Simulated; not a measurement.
# SiCs2F6, PBE: a self-consistent calculation at fixed positions

Program: an electronic-structure code (development build), plane waves with its own PAW datasets. The cell is strained, with displaced atoms. It was generated, and needn't be a real material.

## Input

Lengths are in Å, energies in eV and positions fractional. Keys for the starting density, mixing and convergence are left out.

```yaml
crystal:
  lattice:
    - [-0.203873, 4.621505, 4.447483]
    - [4.641383, 0.008959, 4.234651]
    - [4.55624, 4.323531, 0.094101]
  atoms:
    - { symbol: Si, position: [0.011935, 0.002416, 0.997535] }
    - { symbol: Cs, position: [0.239216, 0.265354, 0.240432] }
    - { symbol: Cs, position: [0.745261, 0.747654, 0.753919] }
    - { symbol: F, position: [0.775565, 0.229526, 0.200067] }
    - { symbol: F, position: [0.216707, 0.790326, 0.214973] }
    - { symbol: F, position: [0.21216, 0.787219, 0.800293] }
    - { symbol: F, position: [0.801594, 0.204219, 0.791999] }
    - { symbol: F, position: [0.203587, 0.221925, 0.787346] }
    - { symbol: F, position: [0.786589, 0.779361, 0.228143] }
kpoints:
  mp_grid: { grid: [4, 4, 4], shift: [0.5, 0.5, 0.0] }
magnetization:
  spin_polarized: false
scf:
  occupations: { method: fermi_dirac, width: 0.0733 }
  lower_state_search: "off"
hamiltonian:
  pseudopotentials: { kind: paw }
  xc: pbe
basis:
  ecutwfc: 420
```

## Result

- Free energy: -16837.1927 eV per cell, -1870.7992 eV per atom (its zero depends on the PAW datasets)
- Energy extrapolated to zero smearing: -16837.1927 eV per cell
- Valence electrons: 64
- k-points at the start of the run: 32
- Spin: not polarised

Electrons near each atom are the smooth valence density's integral over a sphere (radii in Å: Si 1.40, Cs 1.40, F 0.96). The spheres may overlap, only waves up to 11 Å⁻¹ are summed, and the values aren't ionic charges.

| Atom | Electrons |
|---|---|
| Si 1 | 4.47 |
| Cs 2 | 6.70 |
| Cs 3 | 6.70 |
| F 4 | 6.66 |
| F 5 | 6.68 |
| F 6 | 6.68 |
| F 7 | 6.69 |
| F 8 | 6.72 |
| F 9 | 6.67 |

Long-wave Fourier components of the smooth valence density, as its integral over the cell times exp(-iG·r), in electrons:

| h k l | d, Å | Re | Im |
|---|---|---|---|
| 1 0 0 | 5.446 | 12.0 | -0.07 |
| 1 1 1 | 5.142 | 12.3 | -0.46 |
| 0 1 0 | 5.098 | 9.65 | -0.07 |
| 0 0 1 | 4.983 | 12.1 | -0.20 |
| 0 1 1 | 4.693 | 5.26 | 0.13 |
| 1 0 1 | 4.453 | 5.56 | 0.33 |
| 1 1 0 | 4.285 | 5.37 | -1.22 |
| 1 -1 0 | 3.335 | -0.84 | 0.76 |
| 1 0 -1 | 3.201 | -1.01 | -1.49 |
| 2 1 1 | 3.200 | -0.69 | 1.74 |
| 1 1 2 | 3.135 | -0.51 | 0.44 |
| 1 2 1 | 3.128 | -1.51 | 0.25 |
| 0 1 -1 | 2.987 | -2.18 | -1.78 |
| 1 -1 -1 | 2.881 | -0.42 | -0.64 |

This state isn't known to be the ground state.
